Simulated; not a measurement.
# S4Si2, a composed functional: a self-consistent calculation at fixed positions

Program: an electronic-structure code (development build), plane waves with its own PAW datasets. The cell is disordered. It was generated, and needn't be a real material.

## Input

Lengths are in Å, energies in eV and positions fractional. Keys for the starting density, mixing and convergence are left out.

```yaml
crystal:
  lattice:
    - [4.92283, -0.330738, -0.135612]
    - [-0.987813, 6.176423, -0.969027]
    - [-1.25487, -0.076632, 5.567709]
  atoms:
    - { symbol: S, position: [0.803725, 0.088063, 0.098773] }
    - { symbol: S, position: [0.303388, 0.889056, 0.257249] }
    - { symbol: S, position: [0.544528, 0.314074, 0.616119] }
    - { symbol: S, position: [0.782294, 0.552515, 0.259777] }
    - { symbol: Si, position: [0.04757, 0.951607, 0.684499] }
    - { symbol: Si, position: [0.16993, 0.449388, 0.921543] }
kpoints:
  mp_grid: { grid: [4, 3, 4], shift: [0.5, 0.5, 0.5] }
magnetization:
  spin_polarized: false
scf:
  occupations: { method: methfessel_paxton, width: 0.0329 }
  lower_state_search: "off"
hamiltonian:
  pseudopotentials: { kind: paw }
  xc: { exchange: { rpbe: 0.49, slater: 0.51 }, correlation: pbe }
basis:
  ecutwfc: 420
```

## Result

- Free energy: -4739.0049 eV per cell, -789.8341 eV per atom (its zero depends on the PAW datasets)
- Energy extrapolated to zero smearing: -4739.0046 eV per cell
- Valence electrons: 32
- k-points at the start of the run: 24
- Spin: not polarised

Electrons near each atom are the smooth valence density's integral over a sphere (radii in Å: S 1.32, Si 1.40). The spheres may overlap, only waves up to 11 Å⁻¹ are summed, and the values aren't ionic charges.

| Atom | Electrons |
|---|---|
| S 1 | 4.80 |
| S 2 | 4.80 |
| S 3 | 4.84 |
| S 4 | 4.81 |
| Si 5 | 2.40 |
| Si 6 | 2.46 |

Long-wave Fourier components of the smooth valence density, as its integral over the cell times exp(-iG·r), in electrons:

| h k l | d, Å | Re | Im |
|---|---|---|---|
| 0 1 0 | 6.064 | 1.31 | -2.42 |
| 0 0 1 | 5.431 | 1.02 | -5.35 |
| 1 0 0 | 4.623 | -0.18 | 2.80 |
| 0 1 -1 | 4.497 | -3.29 | 1.58 |
| 1 -1 0 | 4.242 | -1.97 | -5.10 |
| 1 0 -1 | 4.144 | 1.16 | 1.69 |
| 0 1 1 | 3.708 | 5.86 | -1.18 |
| 1 -1 -1 | 3.566 | -0.61 | 2.83 |
| 1 1 -1 | 3.293 | 5.41 | -0.24 |
| 1 1 0 | 3.290 | 3.92 | -0.41 |
| 1 -1 1 | 3.158 | -1.75 | 8.71 |
| 1 0 1 | 3.114 | 4.33 | -0.02 |
| 0 2 0 | 3.032 | 3.22 | 1.49 |
| 1 -2 0 | 2.902 | -2.60 | 3.94 |

This state isn't known to be the ground state.
